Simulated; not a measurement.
# Al4P4, a composed functional: a self-consistent calculation at fixed positions

Program: an electronic-structure code (development build), plane waves with its own PAW datasets. The cell is a slab in vacuum. It was generated, and needn't be a real material.

## Input

Lengths are in Å, energies in eV and positions fractional. Keys for the starting density, mixing and convergence are left out.

```yaml
crystal:
  lattice:
    - [3.843594, 0.0, 0.0]
    - [1.920743, 3.328618, 0.0]
    - [0.0, 0.0, 27.4426938]
  atoms:
    - { symbol: Al, position: [0.055791, 0.177991, 0.30973636] }
    - { symbol: Al, position: [0.461113, 0.445295, 0.43095908] }
    - { symbol: Al, position: [0.776201, 0.788449, 0.54649157] }
    - { symbol: Al, position: [0.182885, 0.088996, 0.65448035] }
    - { symbol: P, position: [0.487418, 0.415548, 0.34307701] }
    - { symbol: P, position: [0.855235, 0.74582, 0.46228189] }
    - { symbol: P, position: [0.090629, 0.132141, 0.57252789] }
    - { symbol: P, position: [0.335861, 0.53731, 0.69026364] }
kpoints:
  mp_grid: { grid: [5, 5, 1], shift: [0.0, 0.0, 0.0] }
magnetization:
  spin_polarized: false
scf:
  occupations: { method: fermi_dirac }
  lower_state_search: "off"
hamiltonian:
  pseudopotentials: { kind: paw }
  xc: { exchange: { slater: 0.46, pbe: 0.54 }, correlation: lyp }
efield:
  axis: 3
  dipole_correction: true
basis:
  ecutwfc: 420
```

## Result

- Free energy: -5027.5191 eV per cell, -628.4399 eV per atom (its zero depends on the PAW datasets)
- Energy extrapolated to zero smearing: -5027.4362 eV per cell
- Valence electrons: 32
- k-points at the start of the run: 13
- Spin: not polarised

Electrons near each atom are the smooth valence density's integral over a sphere (radii in Å: Al 1.40, P 1.39). The spheres may overlap, only waves up to 11 Å⁻¹ are summed, and the values aren't ionic charges.

| Atom | Electrons |
|---|---|
| Al 1 | 2.17 |
| Al 2 | 2.31 |
| Al 3 | 2.44 |
| Al 4 | 2.47 |
| P 5 | 4.72 |
| P 6 | 4.78 |
| P 7 | 4.86 |
| P 8 | 4.48 |

Long-wave Fourier components of the smooth valence density, as its integral over the cell times exp(-iG·r), in electrons:

| h k l | d, Å | Re | Im |
|---|---|---|---|
| 0 0 1 | 27.443 | -22.0 | 0.81 |
| 0 0 2 | 13.721 | 2.87 | -0.53 |
| 0 0 3 | 9.148 | 6.55 | -0.19 |
| 0 0 4 | 6.861 | -2.16 | -0.08 |
| 0 0 5 | 5.489 | -4.43 | 1.03 |
| 0 0 6 | 4.574 | 3.34 | -0.63 |
| 0 0 7 | 3.920 | 3.19 | -1.88 |
| 0 0 8 | 3.430 | -7.27 | 4.38 |
| 1 0 0 | 3.329 | 0.30 | -1.91 |
| 0 1 0 | 3.329 | -2.24 | -0.54 |
| 1 1 0 | 3.328 | 1.90 | 1.30 |
| 1 0 1 | 3.305 | 1.36 | 1.43 |
| 1 0 -1 | 3.305 | -4.05 | -1.21 |
| 0 1 1 | 3.304 | -0.19 | 0.55 |

This state isn't known to be the ground state.
